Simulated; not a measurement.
# CoFe, PBE: a self-consistent calculation at fixed positions

Program: an electronic-structure code (development build), plane waves with its own PAW datasets. The cell is a known structure type with other elements put in, at an estimated volume. It was generated, and needn't be a real material.

## Input

Lengths are in Å, energies in eV and positions fractional. Keys for the starting density, mixing and convergence are left out.

```yaml
crystal:
  lattice:
    - [2.46837778, 0.0, 0.0]
    - [0.0, 2.46837778, 0.0]
    - [0.0, 0.0, 3.49081333]
  atoms:
    - { symbol: Co, position: [0.0, 0.0, 0.0], spin: 2.55, spin_axis: [0.68616, 0.59703, -0.41561] }
    - { symbol: Fe, position: [0.5, 0.5, 0.5], spin: 3.39, spin_axis: [0.24602, -0.57922, 0.77716] }
kpoints:
  mp_grid: { grid: [7, 7, 5], shift: [0.5, 0.5, 0.5] }
magnetization:
  noncollinear: true
  spin_orbit: false
scf:
  occupations: { method: fermi_dirac }
hamiltonian:
  pseudopotentials: { kind: paw }
  xc: pbe
basis:
  ecutwfc: 420
```

## Result

The moments were held by a constraint that the input above leaves out: spin_locking {"lock_directions": true}.

- Free energy: -9606.4479 eV per cell, -4803.2239 eV per atom (its zero depends on the PAW datasets)
- Energy extrapolated to zero smearing: -9606.3874 eV per cell
- Valence electrons: 33
- k-points at the start of the run: 30
- Spin: spinor wavefunctions
- Total spin moment of the cell: about (0.5, -1.1, 1.5) μB

Electrons near each atom are the smooth valence density's integral over a sphere (radii in Å: Co 1.39, Fe 1.40). The spheres may overlap, only waves up to 11 Å⁻¹ are summed, and the values aren't ionic charges. The spin moments are the program's own, under a smooth weight round each atom that overlaps its neighbours', so an atom can show some of a neighbour's spin and they needn't add up to the total.

| Atom | Electrons | Spin moment (x, y, z), μB |
|---|---|---|
| Co 1 | 17.24 | 0.01, -0.03, 0.04 |
| Fe 2 | 16.26 | 0.45, -1.06, 1.42 |

Long-wave Fourier components of the smooth valence density, as its integral over the cell times exp(-iG·r), in electrons:

| h k l | d, Å | Re | Im |
|---|---|---|---|
| 0 0 1 | 3.491 | 1.15 | 0.00 |
| 0 1 0 | 2.468 | 1.19 | 0.00 |
| 1 0 0 | 2.468 | 1.19 | 0.00 |
| 0 1 1 | 2.015 | 18.0 | 0.00 |
| 0 1 -1 | 2.015 | 18.0 | 0.00 |
| 1 0 1 | 2.015 | 18.0 | 0.00 |
| 1 0 -1 | 2.015 | 18.0 | 0.00 |
| 1 1 0 | 1.745 | 15.6 | 0.00 |
| 1 -1 0 | 1.745 | 15.6 | 0.00 |
| 0 0 2 | 1.745 | 15.6 | 0.00 |
| 1 1 1 | 1.561 | 1.16 | 0.00 |
| 1 1 -1 | 1.561 | 1.16 | 0.00 |
| 1 -1 1 | 1.561 | 1.16 | 0.00 |
| 1 -1 -1 | 1.561 | 1.16 | 0.00 |
